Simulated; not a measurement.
# H6Er2O6, PBE: a self-consistent calculation at fixed positions

Program: an electronic-structure code (development build), plane waves with its own PAW datasets. The cell is a slab in vacuum. It was generated, and needn't be a real material.

## Input

Lengths are in Å, energies in eV and positions fractional. Keys for the starting density, mixing and convergence are left out.

```yaml
crystal:
  lattice:
    - [6.176205, 0.0, 0.0]
    - [-3.26411, -6.479128, 0.0]
    - [0.0, 0.0, 10.935957]
  atoms:
    - { symbol: H, position: [0.100977, 0.903154, 0.237994] }
    - { symbol: H, position: [0.02863, 0.091792, 0.124739] }
    - { symbol: H, position: [0.767598, 0.854407, 0.219963] }
    - { symbol: H, position: [0.744875, 0.827801, 0.021208] }
    - { symbol: H, position: [0.83186, 0.621013, 0.144878] }
    - { symbol: H, position: [0.111047, 0.88298, 0.042463] }
    - { symbol: Er, position: [0.268939, 0.548254, 0.119457] }
    - { symbol: Er, position: [0.595831, 0.172934, 0.160027] }
    - { symbol: O, position: [0.39098, 0.29407, 0.023015] }
    - { symbol: O, position: [0.021326, 0.21366, 0.163603] }
    - { symbol: O, position: [0.563307, 0.863153, 0.214923] }
    - { symbol: O, position: [0.460163, 0.417144, 0.241215] }
    - { symbol: O, position: [0.859646, 0.50518, 0.097354] }
    - { symbol: O, position: [0.252558, 0.85178, 0.049671] }
kpoints:
  mp_grid: { grid: [3, 3, 1], shift: [0.5, 0.5, 0.0] }
magnetization:
  spin_polarized: false
scf:
  occupations: { method: fermi_dirac }
  lower_state_search: "off"
hamiltonian:
  pseudopotentials: { kind: paw }
  xc: pbe
basis:
  ecutwfc: 420
```

## Result

- Free energy: -27665.8850 eV per cell, -1976.1346 eV per atom (its zero depends on the PAW datasets)
- Energy extrapolated to zero smearing: -27665.2531 eV per cell
- Valence electrons: 86
- k-points at the start of the run: 5
- Spin: not polarised

Electrons near each atom are the smooth valence density's integral over a sphere (radii in Å: H 0.66, Er 1.40, O 0.95). The spheres may overlap, only waves up to 11 Å⁻¹ are summed, and the values aren't ionic charges.

| Atom | Electrons |
|---|---|
| H 1 | 0.46 |
| H 2 | 0.97 |
| H 3 | 0.55 |
| H 4 | 0.46 |
| H 5 | 0.83 |
| H 6 | 0.97 |
| Er 7 | 19.87 |
| Er 8 | 19.84 |
| O 9 | 5.33 |
| O 10 | 5.73 |
| O 11 | 5.54 |
| O 12 | 5.38 |
| O 13 | 5.67 |
| O 14 | 5.68 |

Long-wave Fourier components of the smooth valence density, as its integral over the cell times exp(-iG·r), in electrons:

| h k l | d, Å | Re | Im |
|---|---|---|---|
| 0 0 1 | 10.936 | 50.9 | -58.4 |
| 0 1 0 | 6.479 | -11.0 | -13.6 |
| 1 -1 0 | 5.633 | -15.0 | 6.62 |
| 0 1 1 | 5.574 | -20.3 | -0.26 |
| 0 1 -1 | 5.574 | 2.40 | -12.4 |
| 1 0 0 | 5.516 | -21.1 | -11.6 |
| 0 0 2 | 5.468 | -8.36 | -56.2 |
| 1 -1 1 | 5.008 | -2.88 | 13.4 |
| 1 -1 -1 | 5.008 | -19.6 | -9.63 |
| 1 0 1 | 4.925 | -10.9 | 4.59 |
| 1 0 -1 | 4.925 | -5.61 | -28.6 |
| 0 1 2 | 4.179 | -14.3 | 16.8 |
| 0 1 -2 | 4.179 | 5.38 | -3.04 |
| 1 -1 2 | 3.924 | 9.73 | 10.8 |

This state isn't known to be the ground state.
